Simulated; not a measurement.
# Nb2S4, PBE: a self-consistent calculation at fixed positions

Program: an electronic-structure code (development build), plane waves with its own PAW datasets. The cell is strained, with displaced atoms. It was generated, and needn't be a real material.

## Input

Lengths are in Å, energies in eV and positions fractional. Keys for the starting density, mixing and convergence are left out.

```yaml
crystal:
  lattice:
    - [4.913722, 2.695319, -0.085632]
    - [1.615772, -2.656469, 0.000336]
    - [-1.819309, 0.157502, -21.690206]
  atoms:
    - { symbol: Nb, position: [0.446499, 0.654241, 0.003468], spin: 1, spin_axis: [-0.0041, -0.15489, -0.98792] }
    - { symbol: Nb, position: [0.945311, 0.181647, 0.999882], spin: 1, spin_axis: [-0.78382, -0.60716, 0.1303] }
    - { symbol: S, position: [0.069971, 0.608959, 0.928375] }
    - { symbol: S, position: [0.564504, 0.051037, 0.907478] }
    - { symbol: S, position: [0.163301, 0.638323, 0.064325] }
    - { symbol: S, position: [0.659791, 0.140025, 0.067175] }
kpoints:
  mp_grid: { grid: [3, 6, 1], shift: [0.0, 0.0, 0.0] }
magnetization:
  noncollinear: true
  spin_orbit: false
scf:
  occupations: { method: fermi_dirac }
hamiltonian:
  pseudopotentials: { kind: paw }
  xc: pbe
basis:
  ecutwfc: 420
```

## Result

- Free energy: -12716.2687 eV per cell, -2119.3781 eV per atom (its zero depends on the PAW datasets)
- Energy extrapolated to zero smearing: -12716.1943 eV per cell
- Valence electrons: 50
- k-points at the start of the run: 10
- Spin: spinor wavefunctions, with every site's spin moment under 0.01 μB

Electrons near each atom are the smooth valence density's integral over a sphere (radii in Å: Nb 1.40, S 1.32). The spheres may overlap, only waves up to 11 Å⁻¹ are summed, and the values aren't ionic charges.

| Atom | Electrons |
|---|---|
| Nb 1 | 11.83 |
| Nb 2 | 11.95 |
| S 3 | 5.55 |
| S 4 | 5.11 |
| S 5 | 5.83 |
| S 6 | 5.73 |

Long-wave Fourier components of the smooth valence density, as the integral over the cell of the density times exp(-iG·r), in electrons:

| h k l | d, Å | Re | Im |
|---|---|---|---|
| 0 0 1 | 21.710 | 46.7 | 0.82 |
| 0 0 2 | 10.855 | 37.8 | 0.81 |
| 0 0 3 | 7.237 | 26.4 | -0.35 |
| 1 0 0 | 5.592 | -0.16 | -0.14 |
| 1 0 -1 | 5.485 | 0.32 | -0.06 |
| 0 0 4 | 5.428 | 15.7 | -2.23 |
| 1 0 1 | 5.348 | -0.02 | -0.47 |
| 1 0 -2 | 5.081 | 1.10 | -0.53 |
| 1 0 2 | 4.868 | 0.67 | -0.57 |
| 1 0 -3 | 4.542 | 1.65 | -1.47 |
| 0 0 5 | 4.342 | 8.23 | -4.01 |
| 1 0 3 | 4.316 | 1.47 | -0.13 |
| 1 0 -4 | 4.001 | 1.60 | -2.46 |
| 1 0 4 | 3.796 | 1.85 | 0.79 |

This state isn't known to be the ground state.
